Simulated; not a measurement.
# O8InH2Rb, r2SCAN: a self-consistent calculation at fixed positions

Program: an electronic-structure code (development build), plane waves with its own PAW datasets. The cell is a known structure type with other elements put in, then strained and with its atoms displaced. It was generated, and needn't be a real material.

## Input

Lengths are in Å, energies in eV and positions fractional. Keys for the starting density, mixing and convergence are left out.

```yaml
crystal:
  lattice:
    - [5.784562, 0.044359, 0.006458]
    - [-2.853865, 5.01956, 0.005334]
    - [0.008402, 0.012864, 7.460465]
  atoms:
    - { symbol: O, position: [0.361152, 0.666825, 0.48819] }
    - { symbol: O, position: [0.677386, 0.336942, 0.482133] }
    - { symbol: In, position: [0.985871, 0.005593, 0.997722] }
    - { symbol: H, position: [0.348579, 0.704554, 0.262328] }
    - { symbol: H, position: [0.654193, 0.343661, 0.76886] }
    - { symbol: O, position: [0.171864, 0.867244, 0.17997] }
    - { symbol: O, position: [0.186157, 0.338814, 0.186696] }
    - { symbol: O, position: [0.726226, 0.838639, 0.237046] }
    - { symbol: O, position: [0.840034, 0.150452, 0.820507] }
    - { symbol: O, position: [0.30466, 0.190771, 0.816492] }
    - { symbol: O, position: [0.827588, 0.68318, 0.829843] }
    - { symbol: Rb, position: [0.988661, 0.970603, 0.516679] }
kpoints:
  mp_grid: { grid: [4, 4, 3], shift: [0.0, 0.5, 0.0] }
magnetization:
  spin_polarized: false
scf:
  occupations: { method: fermi_dirac, width: 0.1169 }
  lower_state_search: "off"
hamiltonian:
  pseudopotentials: { kind: paw }
  xc: r2scan
basis:
  ecutwfc: 500
```

## Result

- Free energy: -13434.4127 eV per cell, -1119.5344 eV per atom (its zero depends on the PAW datasets)
- Energy extrapolated to zero smearing: -13433.7907 eV per cell
- Valence electrons: 72
- k-points at the start of the run: 24
- Spin: not polarised

Electrons near each atom are the smooth valence density's integral over a sphere (radii in Å: O 0.95, In 1.40, H 0.66, Rb 1.40). The spheres may overlap, only waves up to 11 Å⁻¹ are summed, and the values aren't ionic charges.

| Atom | Electrons |
|---|---|
| O 1 | 5.13 |
| O 2 | 5.10 |
| In 3 | 11.80 |
| H 4 | 0.33 |
| H 5 | 0.31 |
| O 6 | 5.29 |
| O 7 | 5.24 |
| O 8 | 5.27 |
| O 9 | 5.38 |
| O 10 | 5.31 |
| O 11 | 5.35 |
| Rb 12 | 7.51 |

Long-wave Fourier components of the smooth valence density, as its integral over the cell times exp(-iG·r), in electrons:

| h k l | d, Å | Re | Im |
|---|---|---|---|
| 0 0 1 | 7.460 | 5.14 | -0.80 |
| 1 0 0 | 5.051 | 17.5 | 1.94 |
| 0 1 0 | 5.041 | 17.0 | 0.52 |
| 1 -1 0 | 4.984 | 21.9 | 0.95 |
| 1 0 1 | 4.189 | 4.66 | -0.38 |
| 0 1 1 | 4.184 | 18.8 | -2.41 |
| 1 0 -1 | 4.175 | 19.9 | -2.38 |
| 0 1 -1 | 4.170 | 1.81 | -3.09 |
| 1 -1 1 | 4.145 | 16.8 | 0.65 |
| 1 -1 -1 | 4.144 | 4.89 | -1.15 |
| 0 0 2 | 3.730 | 1.89 | 4.72 |
| 1 0 2 | 3.006 | -4.47 | -1.00 |
| 0 1 2 | 3.003 | 6.55 | -0.61 |
| 1 0 -2 | 2.995 | 12.4 | 2.56 |

This state isn't known to be the ground state.
